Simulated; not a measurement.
# Os3Tb3Ga9, PBE: a self-consistent calculation at fixed positions

Program: an electronic-structure code (development build), plane waves with its own PAW datasets. The cell is strained, with displaced atoms. It was generated, and needn't be a real material.

## Input

Lengths are in Å, energies in eV and positions fractional. Keys for the starting density, mixing and convergence are left out.

```yaml
crystal:
  lattice:
    - [6.27819, 0.282179, -0.039069]
    - [0.282179, 6.307657, -0.079097]
    - [-0.039069, -0.079097, 6.513204]
  atoms:
    - { symbol: Os, position: [0.973113, 0.478344, 0.456295] }
    - { symbol: Os, position: [0.505181, 0.963378, 0.489799] }
    - { symbol: Os, position: [0.508225, 0.482394, 0.998416] }
    - { symbol: Tb, position: [0.497709, 0.996801, 0.003478] }
    - { symbol: Tb, position: [0.97855, 0.504822, 0.995081] }
    - { symbol: Tb, position: [0.976007, 0.993588, 0.485971] }
    - { symbol: Ga, position: [0.033634, 0.977629, 0.983164] }
    - { symbol: Ga, position: [0.302196, 0.300962, 0.290096] }
    - { symbol: Ga, position: [0.710392, 0.275489, 0.296804] }
    - { symbol: Ga, position: [0.695852, 0.709687, 0.307634] }
    - { symbol: Ga, position: [0.300893, 0.724658, 0.285291] }
    - { symbol: Ga, position: [0.30998, 0.721146, 0.712157] }
    - { symbol: Ga, position: [0.729099, 0.699707, 0.742789] }
    - { symbol: Ga, position: [0.717187, 0.299641, 0.705409] }
    - { symbol: Ga, position: [0.291098, 0.30243, 0.707711] }
kpoints:
  mp_grid: { grid: [3, 3, 3], shift: [0.5, 0.0, 0.0] }
magnetization:
  spin_polarized: false
scf:
  occupations: { method: fermi_dirac }
  lower_state_search: "off"
hamiltonian:
  pseudopotentials: { kind: paw }
  xc: pbe
basis:
  ecutwfc: 420
```

## Result

- Free energy: -98020.7650 eV per cell, -6534.7177 eV per atom (its zero depends on the PAW datasets)
- Energy extrapolated to zero smearing: -98019.6231 eV per cell
- Valence electrons: 222
- k-points at the start of the run: 14
- Spin: not polarised

Electrons near each atom are the smooth valence density's integral over a sphere (radii in Å: Os 1.40, Tb 1.40, Ga 1.40). The spheres may overlap, only waves up to 11 Å⁻¹ are summed, and the values aren't ionic charges.

| Atom | Electrons |
|---|---|
| Os 1 | 15.01 |
| Os 2 | 15.07 |
| Os 3 | 14.99 |
| Tb 4 | 17.01 |
| Tb 5 | 17.09 |
| Tb 6 | 17.09 |
| Ga 7 | 11.89 |
| Ga 8 | 12.35 |
| Ga 9 | 12.52 |
| Ga 10 | 12.83 |
| Ga 11 | 12.41 |
| Ga 12 | 12.25 |
| Ga 13 | 12.45 |
| Ga 14 | 12.36 |
| Ga 15 | 12.22 |

Long-wave Fourier components of the smooth valence density, as its integral over the cell times exp(-iG·r), in electrons:

| h k l | d, Å | Re | Im |
|---|---|---|---|
| 0 0 1 | 6.511 | -7.82 | -3.97 |
| 0 1 0 | 6.287 | -9.43 | 3.58 |
| 1 0 0 | 6.259 | -11.9 | 6.65 |
| 1 1 0 | 4.648 | -9.65 | -7.81 |
| 0 1 -1 | 4.578 | -10.5 | 2.44 |
| 1 0 -1 | 4.536 | -9.63 | -5.16 |
| 1 0 1 | 4.489 | -10.4 | -4.11 |
| 0 1 1 | 4.470 | -12.7 | 0.05 |
| 1 -1 0 | 4.250 | -11.4 | -2.90 |
| 1 1 -1 | 3.830 | -1.77 | -0.83 |
| 1 1 1 | 3.738 | 0.32 | 2.77 |
| 1 -1 1 | 3.574 | 4.07 | -6.63 |
| 1 -1 -1 | 3.545 | -1.63 | -16.0 |
| 0 0 2 | 3.256 | 8.19 | 16.3 |

This state isn't known to be the ground state.
